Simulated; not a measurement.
# CsH, a composed functional: a self-consistent calculation at fixed positions

Program: an electronic-structure code (development build), plane waves with its own PAW datasets. The cell is a known structure type with other elements put in, then strained and with its atoms displaced. It was generated, and needn't be a real material.

## Input

Lengths are in Å, energies in eV and positions fractional. Keys for the starting density, mixing and convergence are left out.

```yaml
crystal:
  lattice:
    - [0.010432, 3.095208, 3.017995]
    - [3.028788, 0.008014, 3.020413]
    - [2.999249, 3.068087, 0.037553]
  atoms:
    - { symbol: Cs, position: [0.053687, 0.01468, 0.07616] }
    - { symbol: H, position: [0.489417, 0.425925, 0.640153] }
kpoints:
  mp_grid: { grid: [5, 5, 5], shift: [0.0, 0.0, 0.5] }
magnetization:
  spin_polarized: false
scf:
  occupations: { method: gaussian, width: 0.1481 }
  lower_state_search: "off"
hamiltonian:
  pseudopotentials: { kind: paw }
  xc: { exchange: { rpbe: 0.46, pbe: 0.54 }, correlation: pbe }
basis:
  ecutwfc: 420
```

## Result

- Free energy: -5691.1791 eV per cell, -2845.5895 eV per atom (its zero depends on the PAW datasets)
- Energy extrapolated to zero smearing: -5691.1791 eV per cell
- Valence electrons: 10
- k-points at the start of the run: 63
- Spin: not polarised

Electrons near each atom are the smooth valence density's integral over a sphere (radii in Å: Cs 1.40, H 0.66). The spheres may overlap, only waves up to 11 Å⁻¹ are summed, and the values aren't ionic charges.

| Atom | Electrons |
|---|---|
| Cs 1 | 6.72 |
| H 2 | 0.63 |

Long-wave Fourier components of the smooth valence density, as its integral over the cell times exp(-iG·r), in electrons:

| h k l | d, Å | Re | Im |
|---|---|---|---|
| 1 1 1 | 3.519 | 1.53 | -2.76 |
| 0 1 0 | 3.506 | 3.04 | -0.77 |
| 1 0 0 | 3.502 | 2.73 | -1.34 |
| 0 0 1 | 3.461 | 2.79 | -1.05 |
| 1 0 1 | 3.077 | 2.81 | -2.98 |
| 0 1 1 | 3.009 | 3.38 | -2.01 |
| 1 1 0 | 3.000 | 3.54 | -0.82 |
| 2 1 1 | 2.161 | 0.83 | -1.10 |
| 1 -1 0 | 2.158 | 1.45 | -0.45 |
| 1 1 2 | 2.144 | 0.35 | -1.43 |
| 1 2 1 | 2.139 | 1.04 | -0.74 |
| 0 1 -1 | 2.136 | 0.99 | 0.86 |
| 1 0 -1 | 2.110 | 1.17 | 0.54 |
| 2 0 1 | 1.854 | -0.16 | 0.01 |

This state isn't known to be the ground state.
